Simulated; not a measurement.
# N8C4Pb4, r2SCAN: a self-consistent calculation at fixed positions

Program: an electronic-structure code (development build), plane waves with its own PAW datasets. The cell matches entry 2310547 of the Crystallography Open Database, at 0.996 times its volume per atom.

## Input

Lengths are in Å, energies in eV and positions fractional. Keys for the starting density, mixing and convergence are left out.

```yaml
crystal:
  lattice:
    - [5.545765, 0.0, 0.0]
    - [0.0, 11.716714, 0.0]
    - [0.0, 0.0, 3.861962]
  atoms:
    - { symbol: "N", position: [0.43, 0.144, 0.475] }
    - { symbol: "N", position: [0.57, 0.856, 0.975] }
    - { symbol: "N", position: [0.07, 0.644, 0.975] }
    - { symbol: "N", position: [0.93, 0.356, 0.475] }
    - { symbol: C, position: [0.62, 0.102, 0.46] }
    - { symbol: C, position: [0.38, 0.898, 0.96] }
    - { symbol: C, position: [0.88, 0.602, 0.96] }
    - { symbol: C, position: [0.12, 0.398, 0.46] }
    - { symbol: Pb, position: [0.1071, 0.1359, 0.0] }
    - { symbol: Pb, position: [0.8929, 0.8641, 0.5] }
    - { symbol: Pb, position: [0.3929, 0.6359, 0.5] }
    - { symbol: Pb, position: [0.6071, 0.3641, 0.0] }
    - { symbol: "N", position: [0.826, 0.059, 0.45] }
    - { symbol: "N", position: [0.174, 0.941, 0.95] }
    - { symbol: "N", position: [0.674, 0.559, 0.95] }
    - { symbol: "N", position: [0.326, 0.441, 0.45] }
kpoints:
  mp_grid: { grid: [3, 2, 5], shift: [0.0, 0.0, 0.0] }
magnetization:
  spin_polarized: false
scf:
  occupations: { method: gaussian, width: 0.1189 }
  lower_state_search: "off"
hamiltonian:
  pseudopotentials: { kind: paw }
  xc: r2scan
basis:
  ecutwfc: 500
```

## Result

- Free energy: -51767.1854 eV per cell, -3235.4491 eV per atom (its zero depends on the PAW datasets)
- Energy extrapolated to zero smearing: -51767.1854 eV per cell
- Valence electrons: 112
- k-points at the start of the run: 12
- Spin: not polarised

Electrons near each atom are the smooth valence density's integral over a sphere (radii in Å: N 1.02, C 1.06, Pb 1.40). The spheres may overlap, only waves up to 11 Å⁻¹ are summed, and the values aren't ionic charges.

| Atom | Electrons |
|---|---|
| N 1 | 5.42 |
| N 2 | 5.42 |
| N 3 | 5.42 |
| N 4 | 5.42 |
| C 5 | 5.41 |
| C 6 | 5.41 |
| C 7 | 5.41 |
| C 8 | 5.41 |
| Pb 9 | 11.86 |
| Pb 10 | 11.86 |
| Pb 11 | 11.86 |
| Pb 12 | 11.86 |
| N 13 | 5.33 |
| N 14 | 5.33 |
| N 15 | 5.33 |
| N 16 | 5.33 |

Long-wave Fourier components of the smooth valence density, as its integral over the cell times exp(-iG·r), in electrons:

| h k l | d, Å | Re | Im |
|---|---|---|---|
| 0 2 0 | 5.858 | 6.64 | 0.00 |
| 1 1 0 | 5.013 | 12.5 | 0.00 |
| 1 -1 0 | 5.013 | 12.5 | 0.00 |
| 1 2 0 | 4.027 | -13.2 | 0.00 |
| 1 -2 0 | 4.027 | 13.2 | 0.00 |
| 0 1 1 | 3.668 | -5.17 | -3.02 |
| 0 1 -1 | 3.668 | 5.17 | -3.02 |
| 1 3 0 | 3.193 | -3.58 | 0.00 |
| 1 -3 0 | 3.193 | -3.58 | 0.00 |
| 1 1 1 | 3.059 | 4.27 | -24.5 |
| 1 1 -1 | 3.059 | -4.27 | -24.5 |
| 1 -1 1 | 3.059 | 4.27 | -24.5 |
| 1 -1 -1 | 3.059 | -4.27 | -24.5 |
| 0 4 0 | 2.929 | -45.6 | 0.00 |

This state isn't known to be the ground state.
